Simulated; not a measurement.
# Rb2Ga14, r2SCAN: a self-consistent calculation at fixed positions

Program: an electronic-structure code (development build), plane waves with its own PAW datasets. The cell is a slab in vacuum. It was generated, and needn't be a real material.

## Input

Lengths are in Å, energies in eV and positions fractional. Keys for the starting density, mixing and convergence are left out.

```yaml
crystal:
  lattice:
    - [6.579169, 0.0, 0.0]
    - [3.153586, 9.221621, 0.0]
    - [0.0, 0.0, 14.156982]
  atoms:
    - { symbol: Rb, position: [0.780995, 0.549632, 0.072473] }
    - { symbol: Rb, position: [0.865, 0.29846, 0.30569] }
    - { symbol: Ga, position: [0.728174, 0.941531, 0.059681] }
    - { symbol: Ga, position: [0.355168, 0.931042, 0.086659] }
    - { symbol: Ga, position: [0.566747, 0.832992, 0.231066] }
    - { symbol: Ga, position: [0.814933, 0.971747, 0.315154] }
    - { symbol: Ga, position: [0.002058, 0.004032, 0.137599] }
    - { symbol: Ga, position: [0.218934, 0.975002, 0.319764] }
    - { symbol: Ga, position: [0.274437, 0.336871, 0.167776] }
    - { symbol: Ga, position: [0.235551, 0.561702, 0.223773] }
    - { symbol: Ga, position: [0.666164, 0.236861, 0.082039] }
    - { symbol: Ga, position: [0.102014, 0.20939, 0.085121] }
    - { symbol: Ga, position: [0.365445, 0.141438, 0.294298] }
    - { symbol: Ga, position: [0.803766, 0.691602, 0.312238] }
    - { symbol: Ga, position: [0.144968, 0.716559, 0.085183] }
    - { symbol: Ga, position: [0.400468, 0.701896, 0.324589] }
kpoints:
  mp_grid: { grid: [3, 2, 1], shift: [0.5, 0.5, 0.0] }
magnetization:
  spin_polarized: false
scf:
  occupations: { method: gaussian, width: 0.0879 }
  lower_state_search: "off"
hamiltonian:
  pseudopotentials: { kind: paw }
  xc: r2scan
basis:
  ecutwfc: 500
```

## Result

- Free energy: -59613.2802 eV per cell, -3725.8300 eV per atom (its zero depends on the PAW datasets)
- Energy extrapolated to zero smearing: -59613.2706 eV per cell
- Valence electrons: 200
- k-points at the start of the run: 3
- Spin: not polarised

Electrons near each atom are the smooth valence density's integral over a sphere (radii in Å: Rb 1.40, Ga 1.40). The spheres may overlap, only waves up to 11 Å⁻¹ are summed, and the values aren't ionic charges.

| Atom | Electrons |
|---|---|
| Rb 1 | 7.49 |
| Rb 2 | 7.51 |
| Ga 3 | 11.97 |
| Ga 4 | 12.11 |
| Ga 5 | 12.57 |
| Ga 6 | 11.82 |
| Ga 7 | 12.29 |
| Ga 8 | 12.25 |
| Ga 9 | 12.31 |
| Ga 10 | 12.16 |
| Ga 11 | 11.79 |
| Ga 12 | 12.14 |
| Ga 13 | 12.10 |
| Ga 14 | 12.20 |
| Ga 15 | 11.86 |
| Ga 16 | 12.09 |

Long-wave Fourier components of the smooth valence density, as the integral over the cell of the density times exp(-iG·r), in electrons:

| h k l | d, Å | Re | Im |
|---|---|---|---|
| 0 0 1 | 14.157 | 54.1 | -147 |
| 0 1 0 | 9.222 | 39.1 | 14.7 |
| 0 1 1 | 7.727 | 24.3 | -35.2 |
| 0 1 -1 | 7.727 | -3.09 | 16.3 |
| 0 0 2 | 7.079 | -42.0 | -37.8 |
| 1 0 0 | 6.225 | 1.83 | -15.6 |
| 1 1 0 | 6.167 | -6.02 | -3.62 |
| 1 0 1 | 5.699 | -8.70 | -1.18 |
| 1 0 -1 | 5.699 | 26.3 | -5.20 |
| 1 1 1 | 5.654 | -0.81 | 15.8 |
| 1 1 -1 | 5.654 | 5.69 | 0.53 |
| 0 1 2 | 5.615 | -15.7 | -14.9 |
| 0 1 -2 | 5.615 | 16.9 | -9.10 |
| 0 0 3 | 4.719 | 31.0 | -22.5 |

This state isn't known to be the ground state.
